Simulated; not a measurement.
# Mo6Na2, PBE: a self-consistent calculation at fixed positions

Program: an electronic-structure code (development build), plane waves with its own PAW datasets. The cell is a known structure type with other elements put in, at an estimated volume. It was generated, and needn't be a real material.

## Input

Lengths are in Å, energies in eV and positions fractional. Keys for the starting density, mixing and convergence are left out.

```yaml
crystal:
  lattice:
    - [5.1813794, 0.0, 0.0]
    - [0.0, 5.1813794, 0.0]
    - [0.0, 0.0, 5.1813794]
  atoms:
    - { symbol: Mo, position: [0.25, 0.0, 0.5] }
    - { symbol: Mo, position: [0.5, 0.75, 0.0] }
    - { symbol: Mo, position: [0.75, 0.0, 0.5] }
    - { symbol: Mo, position: [0.5, 0.25, 0.0] }
    - { symbol: Mo, position: [0.0, 0.5, 0.75] }
    - { symbol: Mo, position: [0.0, 0.5, 0.25] }
    - { symbol: Na, position: [0.0, 0.0, 0.0] }
    - { symbol: Na, position: [0.5, 0.5, 0.5] }
kpoints:
  mp_grid: { grid: [4, 4, 4], shift: [0.5, 0.5, 0.5] }
magnetization:
  spin_polarized: false
scf:
  occupations: { method: fermi_dirac, width: 0.0178 }
  lower_state_search: "off"
hamiltonian:
  pseudopotentials: { kind: paw }
  xc: pbe
basis:
  ecutwfc: 420
```

## Result

- Free energy: -32700.9723 eV per cell, -4087.6215 eV per atom (its zero depends on the PAW datasets)
- Energy extrapolated to zero smearing: -32700.9557 eV per cell
- Valence electrons: 102
- k-points at the start of the run: 4
- Spin: not polarised

Electrons near each atom are the smooth valence density's integral over a sphere (radii in Å: Mo 1.40, Na 1.40). The spheres may overlap, only waves up to 11 Å⁻¹ are summed, and the values aren't ionic charges.

| Atom | Electrons |
|---|---|
| Mo 1 | 12.54 |
| Mo 2 | 12.54 |
| Mo 3 | 12.54 |
| Mo 4 | 12.54 |
| Mo 5 | 12.54 |
| Mo 6 | 12.54 |
| Na 7 | 8.88 |
| Na 8 | 8.88 |

Long-wave Fourier components of the smooth valence density, as its integral over the cell times exp(-iG·r), in electrons:

| h k l | d, Å | Re | Im |
|---|---|---|---|
| 0 1 1 | 3.664 | -3.99 | 0.00 |
| 0 1 -1 | 3.664 | -3.99 | 0.00 |
| 1 0 1 | 3.664 | -3.99 | 0.00 |
| 1 0 -1 | 3.664 | -3.99 | 0.00 |
| 1 1 0 | 3.664 | -3.99 | 0.00 |
| 1 -1 0 | 3.664 | -3.99 | 0.00 |
| 0 0 2 | 2.591 | 25.5 | 0.00 |
| 0 2 0 | 2.591 | 25.5 | 0.00 |
| 2 0 0 | 2.591 | 25.5 | 0.00 |
| 0 1 2 | 2.317 | 22.0 | 0.00 |
| 0 1 -2 | 2.317 | 22.0 | 0.00 |
| 0 2 1 | 2.317 | -22.0 | 0.00 |
| 0 2 -1 | 2.317 | -22.0 | 0.00 |
| 1 0 2 | 2.317 | -22.0 | 0.00 |

This state isn't known to be the ground state.
